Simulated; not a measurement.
# CeRh10, a composed functional: a self-consistent calculation at fixed positions

Program: an electronic-structure code (development build), plane waves with its own PAW datasets. The system is an isolated atom, molecule or cluster in a periodic box.

## Input

Lengths are in Å, energies in eV and positions fractional. Keys for the starting density, mixing and convergence are left out.

```yaml
crystal:
  lattice:
    - [15.252762, 0.0, 0.0]
    - [0.0, 15.252762, 0.0]
    - [0.0, 0.0, 15.252762]
  atoms:
    - { symbol: Ce, position: [0.5, 0.5, 0.5] }
    - { symbol: Rh, position: [0.360170104, 0.360170104, 0.5] }
    - { symbol: Rh, position: [0.5, 0.639829896, 0.360170104] }
    - { symbol: Rh, position: [0.639829896, 0.5, 0.360170104] }
    - { symbol: Rh, position: [0.5, 0.360170104, 0.360170104] }
    - { symbol: Rh, position: [0.639829896, 0.5, 0.639829896] }
    - { symbol: Rh, position: [0.639829896, 0.360170104, 0.5] }
    - { symbol: Rh, position: [0.360170104, 0.639829896, 0.5] }
    - { symbol: Rh, position: [0.5, 0.360170104, 0.639829896] }
    - { symbol: Rh, position: [0.639829896, 0.639829896, 0.5] }
    - { symbol: Rh, position: [0.360170104, 0.5, 0.360170104] }
kpoints:
  mp_grid: { grid: [1, 1, 1], shift: [0.0, 0.0, 0.0] }
magnetization:
  spin_polarized: false
scf:
  occupations: { method: gaussian, width: 0.0184 }
  lower_state_search: standard
hamiltonian:
  pseudopotentials: { kind: paw }
  xc: { exchange: r2scan, correlation: pbe }
basis:
  ecutwfc: 500
```

## Result

- Free energy: -70701.3700 eV per cell, -6427.3973 eV per atom (its zero depends on the PAW datasets)
- Energy extrapolated to zero smearing: -70701.3597 eV per cell
- Valence electrons: 182
- k-points at the start of the run: 1
- Spin: not polarised

Electrons near each atom are the smooth valence density's integral over a sphere (radii in Å: Ce 1.40, Rh 1.40). The spheres may overlap, only waves up to 11 Å⁻¹ are summed, and the values aren't ionic charges.

| Atom | Electrons |
|---|---|
| Ce 1 | 9.29 |
| Rh 2 | 15.83 |
| Rh 3 | 15.83 |
| Rh 4 | 15.84 |
| Rh 5 | 15.84 |
| Rh 6 | 15.83 |
| Rh 7 | 15.82 |
| Rh 8 | 15.85 |
| Rh 9 | 15.83 |
| Rh 10 | 15.83 |
| Rh 11 | 15.83 |

Long-wave Fourier components of the smooth valence density, as its integral over the cell times exp(-iG·r), in electrons:

| h k l | d, Å | Re | Im |
|---|---|---|---|
| 0 0 1 | 15.253 | -142 | -25.7 |
| 0 1 0 | 15.253 | -136 | -12.8 |
| 1 0 0 | 15.253 | -136 | 12.8 |
| 0 1 1 | 10.785 | 114 | 28.7 |
| 0 1 -1 | 10.785 | 94.5 | -12.6 |
| 1 0 1 | 10.785 | 94.5 | 12.6 |
| 1 0 -1 | 10.785 | 114 | -28.7 |
| 1 1 0 | 10.785 | 100 | 0.00 |
| 1 -1 0 | 10.785 | 100 | -25.2 |
| 1 1 1 | 8.806 | -76.1 | -15.8 |
| 1 1 -1 | 8.806 | -76.1 | 15.8 |
| 1 -1 1 | 8.806 | -57.1 | 0.04 |
| 1 -1 -1 | 8.806 | -95.0 | 31.7 |
| 0 0 2 | 7.626 | 56.0 | 31.1 |

This state isn't known to be the ground state.
